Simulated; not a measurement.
# Zn3PS3, PBE: a self-consistent calculation at fixed positions

Program: an electronic-structure code (development build), plane waves with its own PAW datasets. The cell is a known structure type with other elements put in, at an estimated volume. It was generated, and needn't be a real material.

## Input

Lengths are in Å, energies in eV and positions fractional. Keys for the starting density, mixing and convergence are left out.

```yaml
crystal:
  lattice:
    - [5.407064, 0.0, 0.0]
    - [-1.478591, 5.200969, 0.0]
    - [-1.478591, -1.957533, 4.818524]
  atoms:
    - { symbol: Zn, position: [0.9957, 0.9957, 0.6088] }
    - { symbol: Zn, position: [0.6088, 0.9957, 0.9957] }
    - { symbol: Zn, position: [0.9957, 0.6088, 0.9957] }
    - { symbol: P, position: [0.4458, 0.4458, 0.4458] }
    - { symbol: S, position: [0.431, 0.431, 0.067] }
    - { symbol: S, position: [0.067, 0.431, 0.431] }
    - { symbol: S, position: [0.431, 0.067, 0.431] }
kpoints:
  mp_grid: { grid: [4, 4, 4], shift: [0.5, 0.5, 0.5] }
magnetization:
  spin_polarized: false
scf:
  occupations: { method: fermi_dirac }
  lower_state_search: "off"
hamiltonian:
  pseudopotentials: { kind: paw }
  xc: pbe
basis:
  ecutwfc: 420
```

## Result

- Free energy: -13417.4593 eV per cell, -1916.7799 eV per atom (its zero depends on the PAW datasets)
- Energy extrapolated to zero smearing: -13417.3917 eV per cell
- Valence electrons: 59
- k-points at the start of the run: 10
- Spin: not polarised

Electrons near each atom are the smooth valence density's integral over a sphere (radii in Å: Zn 1.40, P 1.39, S 1.32). The spheres may overlap, only waves up to 11 Å⁻¹ are summed, and the values aren't ionic charges.

| Atom | Electrons |
|---|---|
| Zn 1 | 10.86 |
| Zn 2 | 10.86 |
| Zn 3 | 10.86 |
| P 4 | 5.43 |
| S 5 | 5.46 |
| S 6 | 5.46 |
| S 7 | 5.46 |

Long-wave Fourier components of the smooth valence density, as its integral over the cell times exp(-iG·r), in electrons:

| h k l | d, Å | Re | Im |
|---|---|---|---|
| 0 1 0 | 4.819 | 5.48 | 0.49 |
| 1 0 0 | 4.819 | 5.48 | 0.49 |
| 0 0 1 | 4.819 | 5.48 | 0.49 |
| 1 -1 0 | 4.315 | -3.32 | 0.00 |
| 0 1 -1 | 4.315 | -3.32 | 0.00 |
| 1 0 -1 | 4.315 | -3.32 | 0.00 |
| 1 -1 -1 | 3.214 | -15.6 | -4.94 |
| 1 1 -1 | 3.214 | -15.6 | 4.94 |
| 1 -1 1 | 3.214 | -15.6 | 4.94 |
| 0 1 1 | 2.904 | -7.01 | 13.3 |
| 1 0 1 | 2.904 | -7.01 | 13.3 |
| 1 1 0 | 2.904 | -7.01 | 13.3 |
| 0 2 -1 | 2.578 | 0.45 | -9.93 |
| 1 0 -2 | 2.578 | 0.45 | 9.93 |

This state isn't known to be the ground state.
